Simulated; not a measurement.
# Co2O2, PBE +U: a self-consistent calculation at fixed positions

Program: an electronic-structure code (development build), plane waves with its own PAW datasets. The cell is a known structure type with other elements put in, at an estimated volume. It was generated, and needn't be a real material.

## Input

Lengths are in Å, energies in eV and positions fractional. Keys for the starting density, mixing and convergence are left out.

```yaml
crystal:
  lattice:
    - [4.41569653, 2.20784827, 2.20784827]
    - [2.20784827, 4.41569653, 2.20784827]
    - [2.20784827, 2.20784827, 4.41569653]
  atoms:
    - { symbol: Co, position: [0.0, 0.0, 0.0], spin: 3.0 }
    - { symbol: Co, position: [0.5, 0.5, 0.5], spin: -3.0 }
    - { symbol: O, position: [0.25, 0.25, 0.25] }
    - { symbol: O, position: [0.75, 0.75, 0.75] }
kpoints:
  mp_grid: { grid: [7, 7, 7], shift: [0.5, 0.5, 0.5] }
magnetization:
  spin_polarized: true
scf:
  occupations: { method: fermi_dirac }
hamiltonian:
  pseudopotentials: { kind: paw }
  xc: pbe
  hubbard:
    sites: [{ species: Co, l: d, u_eff: 5.19 }]
    projectors: all-electron-ortho-atomic
basis:
  ecutwfc: 420
```

## Result

- Free energy: -11382.3753 eV per cell, -2845.5938 eV per atom (its zero depends on the PAW datasets)
- Energy extrapolated to zero smearing: -11382.3753 eV per cell
- Valence electrons: 46
- k-points at the start of the run: 44
- Spin: collinear
- Total spin moment of the cell: about 0.0 μB

Electrons near each atom are the smooth valence density's integral over a sphere (radii in Å: Co 1.39, O 0.95). The spheres may overlap, only waves up to 11 Å⁻¹ are summed, and the values aren't ionic charges. The spin moments are the program's own, from other spheres that don't overlap.

| Atom | Electrons | Spin moment, μB |
|---|---|---|
| Co 1 | 16.28 | 2.63 |
| Co 2 | 16.28 | -2.63 |
| O 3 | 5.65 | 0.00 |
| O 4 | 5.65 | 0.00 |

Long-wave Fourier components of the smooth valence density, as its integral over the cell times exp(-iG·r), in electrons:

| h k l | d, Å | Re | Im |
|---|---|---|---|
| 2 2 2 | 2.549 | 14.9 | 0.00 |
| 1 1 0 | 2.549 | 14.8 | 0.00 |
| 0 1 1 | 2.549 | 14.8 | 0.00 |
| 1 0 1 | 2.549 | 14.8 | 0.00 |
| 1 2 1 | 2.208 | 27.5 | 0.00 |
| 1 1 2 | 2.208 | 27.5 | 0.00 |
| 2 1 1 | 2.208 | 27.5 | 0.00 |
| 2 3 3 | 1.561 | 19.0 | 0.00 |
| 3 3 2 | 1.561 | 19.0 | 0.00 |
| 3 2 3 | 1.561 | 19.0 | 0.00 |
| 0 1 -1 | 1.561 | 18.7 | 0.00 |
| 1 0 -1 | 1.561 | 18.7 | 0.00 |
| 1 -1 0 | 1.561 | 18.7 | 0.00 |
| 3 3 4 | 1.331 | 9.57 | 0.00 |

This state isn't known to be the ground state.
